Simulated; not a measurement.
# Pa, a composed functional: a self-consistent calculation at fixed positions

Program: an electronic-structure code (development build), plane waves with its own PAW datasets. The cell matches entry 2310022 of the Crystallography Open Database, at 1.010 times its volume per atom.

## Input

Lengths are in Å, energies in eV and positions fractional. Keys for the starting density, mixing and convergence are left out.

```yaml
crystal:
  lattice:
    - [-1.969147, 1.969147, 1.624483]
    - [1.969147, -1.969147, 1.624483]
    - [1.969147, 1.969147, -1.624483]
  atoms:
    - { symbol: Pa, position: [0.0, 0.0, 0.0] }
kpoints:
  mp_grid: { grid: [7, 7, 6], shift: [0.5, 0.5, 0.5] }
magnetization:
  spin_polarized: false
scf:
  occupations: { method: gaussian, width: 0.0296 }
  lower_state_search: "off"
hamiltonian:
  pseudopotentials: { kind: paw }
  xc:
    exchange: { pbe: { weight: 1.0, kappa: 0.717, mu: 0.1103 } }
    correlation: lyp
basis:
  ecutwfc: 420
```

## Result

- Free energy: -13399.4044 eV per cell, -13399.4044 eV per atom (its zero depends on the PAW datasets)
- Energy extrapolated to zero smearing: -13399.4034 eV per cell
- Valence electrons: 13
- k-points at the start of the run: 84
- Spin: not polarised

Electrons near each atom are the smooth valence density's integral over a sphere (radii in Å: Pa 1.40). The spheres may overlap, only waves up to 11 Å⁻¹ are summed, and the values aren't ionic charges.

| Atom | Electrons |
|---|---|
| Pa 1 | 10.01 |

Long-wave Fourier components of the smooth valence density, as its integral over the cell times exp(-iG·r), in electrons:

| h k l | d, Å | Re | Im |
|---|---|---|---|
| 0 0 1 | 2.785 | 4.04 | 0.00 |
| 1 -1 0 | 2.785 | 4.00 | 0.00 |
| 0 1 0 | 2.506 | 3.14 | 0.00 |
| 0 1 -1 | 2.506 | 3.14 | 0.00 |
| 1 0 0 | 2.506 | 3.14 | 0.00 |
| 1 0 -1 | 2.506 | 3.14 | 0.00 |
| 1 -1 1 | 1.969 | 1.49 | 0.00 |
| 1 -1 -1 | 1.969 | 1.49 | 0.00 |
| 1 1 -1 | 1.625 | 0.57 | 0.00 |
| 0 1 1 | 1.548 | 0.36 | 0.00 |
| 0 1 -2 | 1.548 | 0.36 | 0.00 |
| 1 0 1 | 1.548 | 0.36 | 0.00 |
| 1 0 -2 | 1.548 | 0.36 | 0.00 |
| 1 -2 0 | 1.548 | 0.36 | 0.00 |

This state isn't known to be the ground state.
